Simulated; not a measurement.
# Ir4As4S4, r2SCAN: a self-consistent calculation at fixed positions

Program: an electronic-structure code (development build), plane waves with its own PAW datasets. The cell is a known structure type with other elements put in, then strained and with its atoms displaced. It was generated, and needn't be a real material.

## Input

Lengths are in Å, energies in eV and positions fractional. Keys for the starting density, mixing and convergence are left out.

```yaml
crystal:
  lattice:
    - [5.871961, -0.080058, -0.021879]
    - [-0.080058, 5.73971, -0.050986]
    - [-0.021879, -0.050986, 5.768774]
  atoms:
    - { symbol: Ir, position: [0.982637, 0.018542, 0.025568] }
    - { symbol: Ir, position: [0.517607, 0.01228, 0.505831] }
    - { symbol: Ir, position: [0.493766, 0.506784, 0.998913] }
    - { symbol: Ir, position: [0.005185, 0.504899, 0.513635] }
    - { symbol: As, position: [0.610213, 0.611771, 0.620742] }
    - { symbol: As, position: [0.874825, 0.388644, 0.11802] }
    - { symbol: As, position: [0.114741, 0.890235, 0.385531] }
    - { symbol: As, position: [0.370694, 0.134081, 0.88219] }
    - { symbol: S, position: [0.376333, 0.393709, 0.379022] }
    - { symbol: S, position: [0.094961, 0.611388, 0.877633] }
    - { symbol: S, position: [0.914014, 0.133913, 0.611724] }
    - { symbol: S, position: [0.628266, 0.874678, 0.11214] }
kpoints:
  mp_grid: { grid: [3, 3, 3], shift: [0.0, 0.0, 0.5] }
magnetization:
  spin_polarized: false
scf:
  occupations: { method: fermi_dirac }
  lower_state_search: "off"
hamiltonian:
  pseudopotentials: { kind: paw }
  xc: r2scan
basis:
  ecutwfc: 500
```

## Result

- Free energy: -70883.2413 eV per cell, -5906.9368 eV per atom (its zero depends on the PAW datasets)
- Energy extrapolated to zero smearing: -70883.2411 eV per cell
- Valence electrons: 152
- k-points at the start of the run: 14
- Spin: not polarised

Electrons near each atom are the smooth valence density's integral over a sphere (radii in Å: Ir 1.40, As 1.40, S 1.32). The spheres may overlap, only waves up to 11 Å⁻¹ are summed, and the values aren't ionic charges.

| Atom | Electrons |
|---|---|
| Ir 1 | 16.40 |
| Ir 2 | 16.13 |
| Ir 3 | 16.42 |
| Ir 4 | 16.49 |
| As 5 | 14.44 |
| As 6 | 14.57 |
| As 7 | 14.52 |
| As 8 | 14.39 |
| S 9 | 5.59 |
| S 10 | 5.64 |
| S 11 | 5.67 |
| S 12 | 5.65 |

Long-wave Fourier components of the smooth valence density, as its integral over the cell times exp(-iG·r), in electrons:

| h k l | d, Å | Re | Im |
|---|---|---|---|
| 1 0 0 | 5.870 | 1.28 | 1.53 |
| 0 0 1 | 5.768 | -0.19 | -0.06 |
| 0 1 0 | 5.737 | -2.08 | -3.22 |
| 1 -1 0 | 4.161 | 3.35 | -12.6 |
| 1 0 -1 | 4.130 | -1.95 | 18.1 |
| 0 1 -1 | 4.105 | -1.76 | -12.5 |
| 1 0 1 | 4.098 | 1.01 | -15.9 |
| 1 1 0 | 4.048 | 0.56 | -14.1 |
| 0 1 1 | 4.032 | -0.72 | -19.6 |
| 1 -1 1 | 3.386 | 23.2 | 9.00 |
| 1 -1 -1 | 3.363 | 22.2 | -5.31 |
| 1 1 -1 | 3.342 | 20.2 | 10.4 |
| 1 1 1 | 3.285 | 20.0 | -14.2 |
| 2 0 0 | 2.935 | 43.2 | 0.24 |

This state isn't known to be the ground state.
